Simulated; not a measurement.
# B6Si, PBE: a self-consistent calculation at fixed positions

Program: an electronic-structure code (development build), plane waves with its own PAW datasets. The cell is strained, with displaced atoms. It was generated, and needn't be a real material.

## Input

Lengths are in Å, energies in eV and positions fractional. Keys for the starting density, mixing and convergence are left out.

```yaml
crystal:
  lattice:
    - [3.999217, 0.003625, -0.113033]
    - [0.003625, 4.09304, 0.023136]
    - [-0.113033, 0.023136, 4.048337]
  atoms:
    - { symbol: B, position: [0.216733, 0.503966, 0.504161] }
    - { symbol: B, position: [0.500059, 0.210309, 0.502555] }
    - { symbol: B, position: [0.796321, 0.509263, 0.499193] }
    - { symbol: B, position: [0.494617, 0.782211, 0.50494] }
    - { symbol: B, position: [0.498462, 0.502423, 0.21033] }
    - { symbol: B, position: [0.495311, 0.483302, 0.782012] }
    - { symbol: Si, position: [0.995508, 0.997809, 0.996414] }
kpoints:
  mp_grid: { grid: [5, 5, 5], shift: [0.0, 0.0, 0.0] }
magnetization:
  spin_polarized: false
scf:
  occupations: { method: fermi_dirac }
  lower_state_search: "off"
hamiltonian:
  pseudopotentials: { kind: paw }
  xc: pbe
basis:
  ecutwfc: 420
```

## Result

- Free energy: -1567.0386 eV per cell, -223.8627 eV per atom (its zero depends on the PAW datasets)
- Energy extrapolated to zero smearing: -1567.0368 eV per cell
- Valence electrons: 22
- k-points at the start of the run: 63
- Spin: not polarised

Electrons near each atom are the smooth valence density's integral over a sphere (radii in Å: B 1.15, Si 1.40). The spheres may overlap, only waves up to 11 Å⁻¹ are summed, and the values aren't ionic charges.

| Atom | Electrons |
|---|---|
| B 1 | 4.04 |
| B 2 | 3.79 |
| B 3 | 3.81 |
| B 4 | 3.87 |
| B 5 | 3.79 |
| B 6 | 3.96 |
| Si 7 | 2.47 |

Long-wave Fourier components of the smooth valence density, as its integral over the cell times exp(-iG·r), in electrons:

| h k l | d, Å | Re | Im |
|---|---|---|---|
| 0 1 0 | 4.093 | -5.48 | 0.04 |
| 0 0 1 | 4.043 | -5.44 | 0.21 |
| 1 0 0 | 3.994 | -5.29 | -0.15 |
| 1 0 -1 | 2.925 | 2.24 | 0.18 |
| 0 1 1 | 2.893 | 2.48 | -0.18 |
| 1 1 0 | 2.862 | 2.20 | 0.27 |
| 0 1 -1 | 2.860 | 2.16 | -0.14 |
| 1 -1 0 | 2.855 | 2.19 | -0.03 |
| 1 0 1 | 2.765 | 2.09 | 0.03 |
| 1 -1 -1 | 2.387 | 1.64 | -0.06 |
| 1 1 -1 | 2.372 | 1.80 | -0.02 |
| 1 1 1 | 2.301 | 1.27 | 0.00 |
| 1 -1 1 | 2.281 | 1.42 | -0.03 |
| 0 2 0 | 2.046 | 1.46 | -0.05 |

This state isn't known to be the ground state.
